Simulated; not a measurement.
# Pt4Gd2Sn2, PBE: a self-consistent calculation at fixed positions

Program: an electronic-structure code (development build), plane waves with its own PAW datasets. The cell matches entry 1523646 of the Crystallography Open Database, at 1.039 times its volume per atom.

## Input

Lengths are in Å, energies in eV and positions fractional. Keys for the starting density, mixing and convergence are left out.

```yaml
crystal:
  lattice:
    - [2.294872, 3.974833, 0.0]
    - [-2.294872, 3.974833, 0.0]
    - [0.0, 0.0, 9.182526]
  atoms:
    - { symbol: Pt, position: [0.3333, 0.3334, 0.586] }
    - { symbol: Pt, position: [0.6666, 0.6667, 0.086] }
    - { symbol: Pt, position: [0.3333, 0.3334, 0.914] }
    - { symbol: Pt, position: [0.6667, 0.6667, 0.414] }
    - { symbol: Gd, position: [0.3333, 0.3334, 0.25] }
    - { symbol: Gd, position: [0.6666, 0.6667, 0.75] }
    - { symbol: Sn, position: [0.0, 0.0, 0.0] }
    - { symbol: Sn, position: [0.0, 0.0, 0.5] }
kpoints:
  mp_grid: { grid: [5, 5, 2], shift: [0.0, 0.0, 0.0] }
magnetization:
  spin_polarized: false
scf:
  occupations: { method: fermi_dirac }
  lower_state_search: "off"
hamiltonian:
  pseudopotentials: { kind: paw }
  xc: pbe
basis:
  ecutwfc: 420
```

## Result

- Free energy: -80798.1458 eV per cell, -10099.7682 eV per atom (its zero depends on the PAW datasets)
- Energy extrapolated to zero smearing: -80797.2659 eV per cell
- Valence electrons: 136
- k-points at the start of the run: 26
- Spin: not polarised

Electrons near each atom are the smooth valence density's integral over a sphere (radii in Å: Pt 1.40, Gd 1.40, Sn 1.40). The spheres may overlap, only waves up to 11 Å⁻¹ are summed, and the values aren't ionic charges.

| Atom | Electrons |
|---|---|
| Pt 1 | 17.00 |
| Pt 2 | 17.01 |
| Pt 3 | 17.01 |
| Pt 4 | 17.00 |
| Gd 5 | 15.86 |
| Gd 6 | 15.86 |
| Sn 7 | 12.36 |
| Sn 8 | 12.36 |

Long-wave Fourier components of the smooth valence density, as its integral over the cell times exp(-iG·r), in electrons:

| h k l | d, Å | Re | Im |
|---|---|---|---|
| 0 0 2 | 4.591 | 20.8 | 0.00 |
| 1 0 0 | 3.975 | -19.8 | -0.01 |
| 0 1 0 | 3.975 | -19.8 | 0.01 |
| 1 1 0 | 3.975 | -19.7 | 0.00 |
| 1 0 1 | 3.648 | 1.58 | -0.01 |
| 1 0 -1 | 3.648 | -1.59 | 0.00 |
| 0 1 1 | 3.648 | 1.58 | 0.00 |
| 0 1 -1 | 3.648 | -1.58 | 0.00 |
| 1 1 1 | 3.648 | -1.58 | 0.00 |
| 1 1 -1 | 3.648 | 1.59 | -0.01 |
| 0 1 2 | 3.005 | 16.6 | 0.00 |
| 0 1 -2 | 3.005 | 16.6 | 0.00 |
| 1 0 2 | 3.005 | 16.6 | 0.01 |
| 1 0 -2 | 3.005 | 16.6 | 0.00 |

This state isn't known to be the ground state.
